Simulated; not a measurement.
# Ta2O7SrLi2, r2SCAN: a self-consistent calculation at fixed positions

Program: an electronic-structure code (development build), plane waves with its own PAW datasets. The cell is disordered. It was generated, and needn't be a real material.

## Input

Lengths are in Å, energies in eV and positions fractional. Keys for the starting density, mixing and convergence are left out.

```yaml
crystal:
  lattice:
    - [5.159372, -0.217754, -0.271604]
    - [-0.539489, 5.147694, -0.095167]
    - [-0.260951, 0.057556, 5.411225]
  atoms:
    - { symbol: Ta, position: [0.526042, 0.145906, 0.090485] }
    - { symbol: Ta, position: [0.146823, 0.050915, 0.646685] }
    - { symbol: O, position: [0.569727, 0.172407, 0.520014] }
    - { symbol: O, position: [0.86949, 0.963088, 0.954174] }
    - { symbol: O, position: [0.408767, 0.742275, 0.879078] }
    - { symbol: O, position: [0.137856, 0.495371, 0.641648] }
    - { symbol: O, position: [0.429341, 0.425155, 0.597546] }
    - { symbol: O, position: [0.617829, 0.949887, 0.733985] }
    - { symbol: Sr, position: [0.070528, 0.463906, 0.087522] }
    - { symbol: O, position: [0.865936, 0.316272, 0.462981] }
    - { symbol: Li, position: [0.79203, 0.627966, 0.664518] }
    - { symbol: Li, position: [0.442497, 0.769439, 0.412137] }
kpoints:
  mp_grid: { grid: [4, 4, 4], shift: [0.0, 0.0, 0.0] }
magnetization:
  spin_polarized: false
scf:
  occupations: { method: fermi_dirac }
  lower_state_search: "off"
hamiltonian:
  pseudopotentials: { kind: paw }
  xc: r2scan
basis:
  ecutwfc: 500
```

## Result

- Free energy: -27812.5158 eV per cell, -2317.7096 eV per atom (its zero depends on the PAW datasets)
- Energy extrapolated to zero smearing: -27812.3997 eV per cell
- Valence electrons: 84
- k-points at the start of the run: 36
- Spin: not polarised

Electrons near each atom are the smooth valence density's integral over a sphere (radii in Å: Ta 1.40, O 0.95, Sr 1.40, Li 1.40). The spheres may overlap, only waves up to 11 Å⁻¹ are summed, and the values aren't ionic charges.

| Atom | Electrons |
|---|---|
| Ta 1 | 11.01 |
| Ta 2 | 10.98 |
| O 3 | 5.69 |
| O 4 | 5.60 |
| O 5 | 5.59 |
| O 6 | 5.64 |
| O 7 | 5.62 |
| O 8 | 5.65 |
| Sr 9 | 8.22 |
| O 10 | 5.63 |
| Li 11 | 3.44 |
| Li 12 | 3.26 |

Long-wave Fourier components of the smooth valence density, as the integral over the cell of the density times exp(-iG·r), in electrons:

| h k l | d, Å | Re | Im |
|---|---|---|---|
| 0 0 1 | 5.389 | -4.20 | 17.0 |
| 0 1 0 | 5.121 | 7.24 | -12.5 |
| 1 0 0 | 5.090 | -6.27 | -3.59 |
| 1 -1 0 | 3.906 | -11.4 | 6.97 |
| 1 0 -1 | 3.905 | -5.45 | 2.03 |
| 0 1 -1 | 3.746 | 12.0 | 2.44 |
| 0 1 1 | 3.680 | -0.95 | 12.3 |
| 1 0 1 | 3.525 | 4.18 | 1.69 |
| 1 1 0 | 3.372 | -5.19 | 7.22 |
| 1 -1 -1 | 3.265 | 2.16 | -4.70 |
| 1 -1 1 | 3.069 | -7.04 | 13.0 |
| 1 1 -1 | 2.967 | -6.45 | 5.62 |
| 1 1 1 | 2.762 | -2.67 | 7.20 |
| 0 0 2 | 2.695 | 10.7 | -15.6 |

This state isn't known to be the ground state.
